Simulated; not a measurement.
# SnTaH3, Hartree-Fock: a self-consistent calculation at fixed positions

Program: an electronic-structure code (development build), plane waves with its own PAW datasets. The cell is a known structure type with other elements put in, at an estimated volume. It was generated, and needn't be a real material.

## Input

Lengths are in Å, energies in eV and positions fractional. Keys for the starting density, mixing and convergence are left out.

```yaml
crystal:
  lattice:
    - [3.879488, 0.0, 0.0]
    - [0.0, 3.879488, 0.0]
    - [0.0, 0.0, 3.879488]
  atoms:
    - { symbol: Sn, position: [0.0, 0.0, 0.0] }
    - { symbol: Ta, position: [0.5, 0.5, 0.5] }
    - { symbol: H, position: [0.0, 0.5, 0.5] }
    - { symbol: H, position: [0.5, 0.0, 0.5] }
    - { symbol: H, position: [0.5, 0.5, 0.0] }
kpoints:
  mp_grid: { grid: [3, 3, 3], shift: [0, 0, 0] }
magnetization:
  spin_polarized: false
scf:
  occupations: { method: fermi_dirac, width: 0.1338 }
hamiltonian:
  pseudopotentials: { kind: paw }
  xc: hf
basis:
  ecutwfc: 420
```

## Result

The hybrid ran on the mesh above. Its free energy and density were then corrected to a 5×5×5 mesh, by adding the change that a PBE run showed between the two meshes.

- Free energy: -15811.6097 eV per cell, -3162.3219 eV per atom (its zero depends on the PAW datasets)
- Valence electrons: 30
- k-points at the start of the run: 4
- Spin: not polarised

Electrons near each atom are the smooth valence density's integral over a sphere (radii in Å: Sn 1.40, Ta 1.40, H 0.66). The spheres may overlap, only waves up to 11 Å⁻¹ are summed, and the values aren't ionic charges.

| Atom | Electrons |
|---|---|
| Sn 1 | 11.96 |
| Ta 2 | 10.98 |
| H 3 | 0.72 |
| H 4 | 0.72 |
| H 5 | 0.72 |

Long-wave Fourier components of the smooth valence density, as its integral over the cell times exp(-iG·r), in electrons:

| h k l | d, Å | Re | Im |
|---|---|---|---|
| 0 0 1 | 3.880 | 0.65 | 0.00 |
| 0 1 0 | 3.880 | 0.65 | 0.00 |
| 1 0 0 | 3.880 | 0.65 | 0.00 |
| 0 1 1 | 2.743 | 12.5 | 0.00 |
| 0 1 -1 | 2.743 | 12.5 | 0.00 |
| 1 0 1 | 2.743 | 12.5 | 0.00 |
| 1 0 -1 | 2.743 | 12.5 | 0.00 |
| 1 1 0 | 2.743 | 12.5 | 0.00 |
| 1 -1 0 | 2.743 | 12.5 | 0.00 |
| 1 1 1 | 2.240 | 3.48 | 0.00 |
| 1 1 -1 | 2.240 | 3.48 | 0.00 |
| 1 -1 1 | 2.240 | 3.48 | 0.00 |
| 1 -1 -1 | 2.240 | 3.48 | 0.00 |
| 0 0 2 | 1.940 | 9.53 | 0.00 |

This state isn't known to be the ground state.
